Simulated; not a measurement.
# O6Cs2MoOs, r2SCAN: a self-consistent calculation at fixed positions

Program: an electronic-structure code (development build), plane waves with its own PAW datasets. The cell is a known structure type with other elements put in, at an estimated volume. It was generated, and needn't be a real material.

## Input

Lengths are in Å, energies in eV and positions fractional. Keys for the starting density, mixing and convergence are left out.

```yaml
crystal:
  lattice:
    - [0.0, 4.231868, 4.231868]
    - [4.231868, 0.0, 4.231868]
    - [4.231868, 4.231868, 0.0]
  atoms:
    - { symbol: O, position: [0.7386, 0.2614, 0.2614] }
    - { symbol: O, position: [0.2614, 0.7386, 0.2614] }
    - { symbol: O, position: [0.2614, 0.7386, 0.7386] }
    - { symbol: O, position: [0.7386, 0.2614, 0.7386] }
    - { symbol: O, position: [0.2614, 0.2614, 0.7386] }
    - { symbol: O, position: [0.7386, 0.7386, 0.2614] }
    - { symbol: Cs, position: [0.25, 0.25, 0.25] }
    - { symbol: Cs, position: [0.75, 0.75, 0.75] }
    - { symbol: Mo, position: [0.5, 0.5, 0.5] }
    - { symbol: Os, position: [0.0, 0.0, 0.0] }
kpoints:
  mp_grid: { grid: [4, 4, 4], shift: [0.0, 0.0, 0.0] }
magnetization:
  spin_polarized: false
scf:
  occupations: { method: fermi_dirac }
  lower_state_search: "off"
hamiltonian:
  pseudopotentials: { kind: paw }
  xc: r2scan
basis:
  ecutwfc: 500
```

## Result

- Free energy: -31146.7363 eV per cell, -3114.6736 eV per atom (its zero depends on the PAW datasets)
- Energy extrapolated to zero smearing: -31146.6420 eV per cell
- Valence electrons: 84
- k-points at the start of the run: 8
- Spin: not polarised

Electrons near each atom are the smooth valence density's integral over a sphere (radii in Å: O 0.95, Cs 1.40, Mo 1.40, Os 1.40). The spheres may overlap, only waves up to 11 Å⁻¹ are summed, and the values aren't ionic charges.

| Atom | Electrons |
|---|---|
| O 1 | 5.61 |
| O 2 | 5.61 |
| O 3 | 5.61 |
| O 4 | 5.61 |
| O 5 | 5.61 |
| O 6 | 5.61 |
| Cs 7 | 6.78 |
| Cs 8 | 6.78 |
| Mo 9 | 12.82 |
| Os 10 | 14.23 |

Long-wave Fourier components of the smooth valence density, as its integral over the cell times exp(-iG·r), in electrons:

| h k l | d, Å | Re | Im |
|---|---|---|---|
| 0 0 1 | 4.886 | -0.50 | 0.00 |
| 0 1 0 | 4.886 | -0.50 | 0.00 |
| 1 0 0 | 4.886 | -0.50 | 0.00 |
| 1 1 1 | 4.886 | -0.50 | 0.00 |
| 0 1 1 | 4.232 | 21.7 | 0.00 |
| 1 0 1 | 4.232 | 21.7 | 0.00 |
| 1 1 0 | 4.232 | 21.7 | 0.00 |
| 0 1 -1 | 2.992 | 13.4 | 0.00 |
| 1 0 -1 | 2.992 | 13.4 | 0.00 |
| 1 1 2 | 2.992 | 13.4 | 0.00 |
| 1 -1 0 | 2.992 | 13.4 | 0.00 |
| 1 2 1 | 2.992 | 13.4 | 0.00 |
| 2 1 1 | 2.992 | 13.4 | 0.00 |
| 0 1 2 | 2.552 | 1.81 | 0.00 |

This state isn't known to be the ground state.
